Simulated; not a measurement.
# Mg3Sb2, a composed functional: a self-consistent calculation at fixed positions

Program: an electronic-structure code (development build), plane waves with its own PAW datasets. The cell is strained, with displaced atoms. It was generated, and needn't be a real material.

## Input

Lengths are in Å, energies in eV and positions fractional. Keys for the starting density, mixing and convergence are left out.

```yaml
crystal:
  lattice:
    - [4.761424, -0.039846, 0.079262]
    - [-2.415219, 4.092735, -0.042074]
    - [0.125311, -0.004459, 7.013359]
  atoms:
    - { symbol: Mg, position: [0.40001, 0.661902, 0.554613] }
    - { symbol: Mg, position: [0.623369, 0.24194, 0.351139] }
    - { symbol: Sb, position: [0.257441, 0.647257, 0.253916] }
    - { symbol: Sb, position: [0.666084, 0.3158, 0.74459] }
    - { symbol: Mg, position: [0.986575, 0.994382, 0.966232] }
kpoints:
  mp_grid: { grid: [5, 5, 3], shift: [0.0, 0.0, 0.5] }
magnetization:
  spin_polarized: false
scf:
  occupations: { method: fermi_dirac, width: 0.0283 }
  lower_state_search: "off"
hamiltonian:
  pseudopotentials: { kind: paw }
  xc: { exchange: rpbe, correlation: pbe }
basis:
  ecutwfc: 420
```

## Result

- Free energy: -18765.7185 eV per cell, -3753.1437 eV per atom (its zero depends on the PAW datasets)
- Energy extrapolated to zero smearing: -18765.7185 eV per cell
- Valence electrons: 60
- k-points at the start of the run: 38
- Spin: not polarised

Electrons near each atom are the smooth valence density's integral over a sphere (radii in Å: Mg 1.40, Sb 1.40). The spheres may overlap, only waves up to 11 Å⁻¹ are summed, and the values aren't ionic charges.

| Atom | Electrons |
|---|---|
| Mg 1 | 9.25 |
| Mg 2 | 9.09 |
| Sb 3 | 13.45 |
| Sb 4 | 13.20 |
| Mg 5 | 8.60 |

Long-wave Fourier components of the smooth valence density, as its integral over the cell times exp(-iG·r), in electrons:

| h k l | d, Å | Re | Im |
|---|---|---|---|
| 0 0 1 | 7.010 | -5.93 | -2.32 |
| 1 -1 0 | 4.139 | -13.8 | 1.03 |
| 1 0 0 | 4.079 | -10.4 | -0.03 |
| 0 1 0 | 4.072 | -7.01 | -2.16 |
| 1 -1 1 | 3.613 | 19.8 | 4.23 |
| 1 0 1 | 3.571 | 3.11 | 0.87 |
| 0 1 -1 | 3.523 | 2.00 | -3.21 |
| 0 1 1 | 3.520 | 20.2 | 0.79 |
| 1 -1 -1 | 3.518 | 3.61 | -11.3 |
| 0 0 2 | 3.505 | -9.62 | 5.44 |
| 1 0 -1 | 3.482 | 29.4 | 2.28 |
| 1 -1 2 | 2.716 | 25.8 | 6.47 |
| 1 0 2 | 2.698 | 1.38 | -1.02 |
| 0 1 -2 | 2.658 | 2.15 | 2.22 |

This state isn't known to be the ground state.
